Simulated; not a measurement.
# ScRh, a composed functional: a self-consistent calculation at fixed positions

Program: an electronic-structure code (development build), plane waves with its own PAW datasets. The cell matches entry 2310892 of the Crystallography Open Database, at 1.041 times its volume per atom.

## Input

Lengths are in Å, energies in eV and positions fractional. Keys for the starting density, mixing and convergence are left out.

```yaml
crystal:
  lattice:
    - [3.24728683, 0.0, 0.0]
    - [0.0, 3.24728683, 0.0]
    - [0.0, 0.0, 3.24728683]
  atoms:
    - { symbol: Sc, position: [0.5, 0.5, 0.5] }
    - { symbol: Rh, position: [0.0, 0.0, 0.0] }
kpoints:
  mp_grid: { grid: [6, 6, 6], shift: [0.0, 0.0, 0.0] }
magnetization:
  spin_polarized: false
scf:
  occupations: { method: fermi_dirac }
  lower_state_search: "off"
hamiltonian:
  pseudopotentials: { kind: paw }
  xc: { exchange: r2scan, correlation: pbe }
basis:
  ecutwfc: 500
```

## Result

- Free energy: -8557.1639 eV per cell, -4278.5819 eV per atom (its zero depends on the PAW datasets)
- Energy extrapolated to zero smearing: -8557.1439 eV per cell
- Valence electrons: 28
- k-points at the start of the run: 20
- Spin: not polarised

Electrons near each atom are the smooth valence density's integral over a sphere (radii in Å: Sc 1.40, Rh 1.40). The spheres may overlap, only waves up to 11 Å⁻¹ are summed, and the values aren't ionic charges.

| Atom | Electrons |
|---|---|
| Sc 1 | 9.64 |
| Rh 2 | 16.27 |

Long-wave Fourier components of the smooth valence density, as its integral over the cell times exp(-iG·r), in electrons:

| h k l | d, Å | Re | Im |
|---|---|---|---|
| 0 0 1 | 3.247 | 4.74 | 0.00 |
| 0 1 0 | 3.247 | 4.74 | 0.00 |
| 1 0 0 | 3.247 | 4.74 | 0.00 |
| 0 1 1 | 2.296 | 12.9 | 0.00 |
| 0 1 -1 | 2.296 | 12.9 | 0.00 |
| 1 0 1 | 2.296 | 12.9 | 0.00 |
| 1 0 -1 | 2.296 | 12.9 | 0.00 |
| 1 1 0 | 2.296 | 12.9 | 0.00 |
| 1 -1 0 | 2.296 | 12.9 | 0.00 |
| 1 1 1 | 1.875 | 2.23 | 0.00 |
| 1 1 -1 | 1.875 | 2.23 | 0.00 |
| 1 -1 1 | 1.875 | 2.23 | 0.00 |
| 1 -1 -1 | 1.875 | 2.23 | 0.00 |
| 0 0 2 | 1.624 | 7.36 | 0.00 |

This state isn't known to be the ground state.
